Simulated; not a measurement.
# Pb2F2, LDA: a self-consistent calculation at fixed positions

Program: an electronic-structure code (development build), plane waves with its own PAW datasets. The cell is a known structure type with other elements put in, then strained and with its atoms displaced. It was generated, and needn't be a real material.

## Input

Lengths are in Å, energies in eV and positions fractional. Keys for the starting density, mixing and convergence are left out.

```yaml
crystal:
  lattice:
    - [0.002486, 3.911798, 0.06528]
    - [3.950786, 0.002486, -0.026547]
    - [2.016167, 1.859935, -5.754167]
  atoms:
    - { symbol: Pb, position: [0.114718, 0.108285, 0.774988] }
    - { symbol: Pb, position: [0.903478, 0.86909, 0.227406] }
    - { symbol: F, position: [0.311451, 0.315871, 0.360215] }
    - { symbol: F, position: [0.666195, 0.682537, 0.653358] }
kpoints:
  mp_grid: { grid: [5, 5, 3], shift: [0.5, 0.5, 0.0] }
magnetization:
  spin_polarized: false
scf:
  occupations: { method: fermi_dirac, width: 0.0319 }
  lower_state_search: "off"
hamiltonian:
  pseudopotentials: { kind: paw }
  xc: lda
basis:
  ecutwfc: 420
```

## Result

- Free energy: -24790.8280 eV per cell, -6197.7070 eV per atom (its zero depends on the PAW datasets)
- Energy extrapolated to zero smearing: -24790.8252 eV per cell
- Valence electrons: 42
- k-points at the start of the run: 38
- Spin: not polarised

Electrons near each atom are the smooth valence density's integral over a sphere (radii in Å: Pb 1.40, F 0.96). The spheres may overlap, only waves up to 11 Å⁻¹ are summed, and the values aren't ionic charges.

| Atom | Electrons |
|---|---|
| Pb 1 | 11.91 |
| Pb 2 | 11.91 |
| F 3 | 6.60 |
| F 4 | 6.59 |

Long-wave Fourier components of the smooth valence density, as its integral over the cell times exp(-iG·r), in electrons:

| h k l | d, Å | Re | Im |
|---|---|---|---|
| 0 0 1 | 5.771 | -4.49 | 0.31 |
| 0 1 1 | 3.753 | 8.31 | 1.10 |
| 1 0 0 | 3.742 | 8.85 | -1.17 |
| 0 1 0 | 3.722 | 8.20 | 0.91 |
| 1 0 1 | 3.666 | 7.51 | -0.98 |
| 0 0 2 | 2.885 | -16.4 | 0.45 |
| 1 0 -1 | 2.789 | 3.57 | 1.49 |
| 1 1 1 | 2.781 | 24.2 | 0.43 |
| 1 -1 0 | 2.777 | 24.0 | -1.06 |
| 0 1 2 | 2.775 | 3.62 | -1.20 |
| 0 1 -1 | 2.738 | 2.57 | -0.11 |
| 1 0 2 | 2.697 | 2.63 | 0.39 |
| 1 -1 -1 | 2.535 | -2.69 | -0.97 |
| 1 1 0 | 2.520 | -4.30 | -0.45 |

This state isn't known to be the ground state.
